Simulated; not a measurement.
# SmS2Rb, r2SCAN +U with spin-orbit coupling: a self-consistent calculation at fixed positions

Program: an electronic-structure code (development build), plane waves with its own PAW datasets. The cell is strained, with displaced atoms. It was generated, and needn't be a real material.

## Input

Lengths are in Å, energies in eV and positions fractional. Keys for the starting density, mixing and convergence are left out.

```yaml
crystal:
  lattice:
    - [2.119747, 3.588445, -0.00157]
    - [-2.075329, 3.5628, -0.002006]
    - [-0.014004, -2.387549, 7.644432]
  atoms:
    - { symbol: Sm, position: [0.495846, 0.509277, 0.502474], spin: 5, spin_axis: [-0.00175, -0.29812, 0.95453] }
    - { symbol: S, position: [0.2312, 0.234912, 0.697176] }
    - { symbol: S, position: [0.765179, 0.762179, 0.306329] }
    - { symbol: Rb, position: [0.003024, 0.985574, 0.000918] }
kpoints:
  mp_grid: { grid: [5, 5, 3], shift: [0.0, 0.5, 0.5] }
magnetization:
  noncollinear: true
  spin_orbit: true
scf:
  occupations: { method: fermi_dirac }
hamiltonian:
  pseudopotentials: { kind: paw_fr }
  xc: r2scan
  hubbard:
    projectors: all-electron-ortho-atomic
    sites: [{ species: Sm, l: f, u_eff: 7.1 }]
basis:
  ecutwfc: 500
```

## Result

- Free energy: -13333.0764 eV per cell, -3333.2691 eV per atom (its zero depends on the PAW datasets)
- Energy extrapolated to zero smearing: -13333.0764 eV per cell
- Valence electrons: 37
- k-points at the start of the run: 75
- Spin: spinor wavefunctions
- Total spin moment of the cell: about (0.0, -1.5, 4.8) μB

Electrons near each atom are the smooth valence density's integral over a sphere (radii in Å: Sm 1.40, S 1.32, Rb 1.40). The spheres may overlap, only waves up to 11 Å⁻¹ are summed, and the values aren't ionic charges. The spin moments are the program's own, under a smooth weight round each atom that overlaps its neighbours', so an atom can show some of a neighbour's spin and they needn't add up to the total.

| Atom | Electrons | Spin moment (x, y, z), μB |
|---|---|---|
| Sm 1 | 13.47 | -0.01, -1.42, 4.56 |
| S 2 | 5.40 | 0.00, 0.01, -0.03 |
| S 3 | 5.40 | 0.00, 0.01, -0.03 |
| Rb 4 | 7.48 | 0.00, 0.00, 0.00 |

Eigenvalues of the Hubbard occupation matrices (spin and orbital together):

- Sm 1 4f: 0.00 0.00 0.00 0.00 0.01 0.01 0.01 0.02 0.03 0.99 0.99 0.99 0.99 0.99

Long-wave Fourier components of the smooth valence density, as its integral over the cell times exp(-iG·r), in electrons:

| h k l | d, Å | Re | Im |
|---|---|---|---|
| 0 0 1 | 7.643 | -10.0 | 0.21 |
| 0 0 2 | 3.822 | 9.89 | -0.26 |
| 1 0 0 | 3.593 | -4.05 | -0.35 |
| 0 1 0 | 3.555 | -4.17 | 1.04 |
| 1 1 -1 | 3.533 | -3.71 | 0.59 |
| 1 0 -1 | 3.468 | 8.03 | 0.19 |
| 0 1 -1 | 3.434 | 8.01 | -0.08 |
| 1 1 0 | 3.412 | 7.91 | -0.10 |
| 1 0 1 | 3.071 | 18.1 | -0.01 |
| 0 1 1 | 3.047 | 18.0 | -0.28 |
| 1 1 -2 | 3.035 | 17.7 | 0.55 |
| 1 0 -2 | 2.850 | -1.52 | -0.41 |
| 0 1 -2 | 2.832 | -1.50 | 0.71 |
| 1 1 1 | 2.818 | -1.76 | 0.67 |

This state isn't known to be the ground state. An open f shell has many self-consistent states, and a run often ends in a higher one.
